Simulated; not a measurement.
# Ag5Sb3, a composed functional: a self-consistent calculation at fixed positions

Program: an electronic-structure code (development build), plane waves with its own PAW datasets. The system is an isolated atom, molecule or cluster in a periodic box.

## Input

Lengths are in Å, energies in eV and positions fractional. Keys for the starting density, mixing and convergence are left out.

```yaml
crystal:
  lattice:
    - [16.531285, 0.0, 0.0]
    - [0.0, 16.531285, 0.0]
    - [0.0, 0.0, 16.531285]
  atoms:
    - { symbol: Ag, position: [0.5, 0.5, 0.5] }
    - { symbol: Sb, position: [0.362754865, 0.57923859, 0.533222571] }
    - { symbol: Ag, position: [0.362754865, 0.4207614, 0.441675717] }
    - { symbol: Ag, position: [0.5, 0.658477131, 0.441675717] }
    - { symbol: Ag, position: [0.362754865, 0.579238525, 0.369974482] }
    - { symbol: Sb, position: [0.637245135, 0.57923859, 0.533222571] }
    - { symbol: Sb, position: [0.5, 0.341522859, 0.533222571] }
    - { symbol: Ag, position: [0.5, 0.341522794, 0.369974482] }
kpoints:
  mp_grid: { grid: [1, 1, 1], shift: [0.0, 0.0, 0.0] }
magnetization:
  spin_polarized: false
scf:
  occupations: { method: cold, width: 0.1968 }
  lower_state_search: "off"
hamiltonian:
  pseudopotentials: { kind: paw }
  xc: { exchange: b88, correlation: pbe }
basis:
  ecutwfc: 420
```

## Result

- Free energy: -57551.3804 eV per cell, -7193.9226 eV per atom (its zero depends on the PAW datasets)
- Energy extrapolated to zero smearing: -57551.3680 eV per cell
- Valence electrons: 140
- k-points at the start of the run: 1
- Spin: not polarised

Electrons near each atom are the smooth valence density's integral over a sphere (radii in Å: Ag 1.40, Sb 1.40). The spheres may overlap, only waves up to 11 Å⁻¹ are summed, and the values aren't ionic charges.

| Atom | Electrons |
|---|---|
| Ag 1 | 18.14 |
| Sb 2 | 12.99 |
| Ag 3 | 17.93 |
| Ag 4 | 17.90 |
| Ag 5 | 17.95 |
| Sb 6 | 12.91 |
| Sb 7 | 12.97 |
| Ag 8 | 17.92 |

Long-wave Fourier components of the smooth valence density, as its integral over the cell times exp(-iG·r), in electrons:

| h k l | d, Å | Re | Im |
|---|---|---|---|
| 0 0 1 | 16.531 | -122 | -31.3 |
| 0 1 0 | 16.531 | -106 | 1.74 |
| 1 0 0 | 16.531 | -114 | -28.3 |
| 0 1 1 | 11.689 | 90.4 | 18.2 |
| 0 1 -1 | 11.689 | 96.1 | -24.8 |
| 1 0 1 | 11.689 | 84.9 | 48.7 |
| 1 0 -1 | 11.689 | 115 | -3.48 |
| 1 1 0 | 11.689 | 83.8 | 27.6 |
| 1 -1 0 | 11.689 | 83.8 | 21.3 |
| 1 1 1 | 9.544 | -56.6 | -39.6 |
| 1 1 -1 | 9.544 | -88.6 | -0.74 |
| 1 -1 1 | 9.544 | -65.6 | -33.5 |
| 1 -1 -1 | 9.544 | -86.0 | -4.33 |
| 0 0 2 | 8.266 | 80.3 | 42.8 |

This state isn't known to be the ground state.
